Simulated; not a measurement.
# Cu2O4H4, r2SCAN +U: a self-consistent calculation at fixed positions

Program: an electronic-structure code (development build), plane waves with its own PAW datasets. The cell is a known structure type with other elements put in, at an estimated volume. It was generated, and needn't be a real material.

## Input

Lengths are in Å, energies in eV and positions fractional. Keys for the starting density, mixing and convergence are left out.

```yaml
crystal:
  lattice:
    - [6.09244405, 0.0, 0.0]
    - [-1.52311151, 2.63810661, 0.0]
    - [0.0, 0.0, 4.59112747]
  atoms:
    - { symbol: Cu, position: [0.0, 0.0, 0.0], spin: 1.0 }
    - { symbol: Cu, position: [0.5, 0.0, 0.0], spin: 1.0 }
    - { symbol: O, position: [0.16665, 0.6667, 0.7806], spin: 0.0 }
    - { symbol: O, position: [0.66665, 0.6667, 0.7806], spin: 0.0 }
    - { symbol: O, position: [0.33335, 0.3333, 0.2194], spin: 0.0 }
    - { symbol: O, position: [0.83335, 0.3333, 0.2194], spin: 0.0 }
    - { symbol: H, position: [0.17845, 0.6431, 0.5805], spin: 0.0 }
    - { symbol: H, position: [0.67845, 0.6431, 0.5805], spin: 0.0 }
    - { symbol: H, position: [0.32155, 0.3569, 0.4195], spin: 0.0 }
    - { symbol: H, position: [0.82155, 0.3569, 0.4195], spin: 0.0 }
kpoints:
  mp_grid: { grid: [4, 7, 4], shift: [0.0, 0.5, 0.5] }
magnetization:
  spin_polarized: true
scf:
  occupations: { method: cold, width: 0.0646 }
hamiltonian:
  pseudopotentials: { kind: paw }
  xc: r2scan
  hubbard:
    projectors: all-electron-ortho-atomic
    sites: [{ species: Cu, l: d, u_eff: 5.84 }]
basis:
  ecutwfc: 500
```

## Result

- Free energy: -15596.2836 eV per cell, -1559.6284 eV per atom (its zero depends on the PAW datasets)
- Energy extrapolated to zero smearing: -15596.2836 eV per cell
- Valence electrons: 66
- k-points at the start of the run: 56
- Spin: collinear
- Total spin moment of the cell: about 2.0 μB

Electrons near each atom are the smooth valence density's integral over a sphere (radii in Å: Cu 1.40, O 0.95, H 0.66). The spheres may overlap, only waves up to 11 Å⁻¹ are summed, and the values aren't ionic charges. The spin moments are the program's own, from other spheres that don't overlap.

| Atom | Electrons | Spin moment, μB |
|---|---|---|
| Cu 1 | 19.03 | 0.82 |
| Cu 2 | 19.03 | 0.82 |
| O 3 | 5.98 | 0.03 |
| O 4 | 5.98 | 0.03 |
| O 5 | 5.98 | 0.03 |
| O 6 | 5.98 | 0.03 |
| H 7 | 1.18 | 0.00 |
| H 8 | 1.18 | 0.00 |
| H 9 | 1.18 | 0.00 |
| H 10 | 1.18 | 0.00 |

Long-wave Fourier components of the smooth valence density, as the integral over the cell of the density times exp(-iG·r), in electrons:

| h k l | d, Å | Re | Im |
|---|---|---|---|
| 0 0 1 | 4.591 | 34.8 | 0.00 |
| 0 1 0 | 2.638 | 17.8 | 0.00 |
| 2 -1 0 | 2.638 | 18.4 | 0.00 |
| 2 0 0 | 2.638 | 17.8 | 0.00 |
| 0 0 2 | 2.296 | 12.1 | 0.00 |
| 0 1 1 | 2.287 | 11.6 | 0.00 |
| 0 1 -1 | 2.287 | 37.3 | 0.00 |
| 2 -1 1 | 2.287 | 11.0 | 0.00 |
| 2 -1 -1 | 2.287 | 36.9 | 0.00 |
| 2 0 1 | 2.287 | 37.6 | 0.00 |
| 2 0 -1 | 2.287 | 11.5 | 0.00 |
| 0 1 2 | 1.732 | 22.1 | 0.00 |
| 0 1 -2 | 1.732 | 26.6 | 0.00 |
| 2 -1 2 | 1.732 | 22.5 | 0.00 |

This state isn't known to be the ground state.
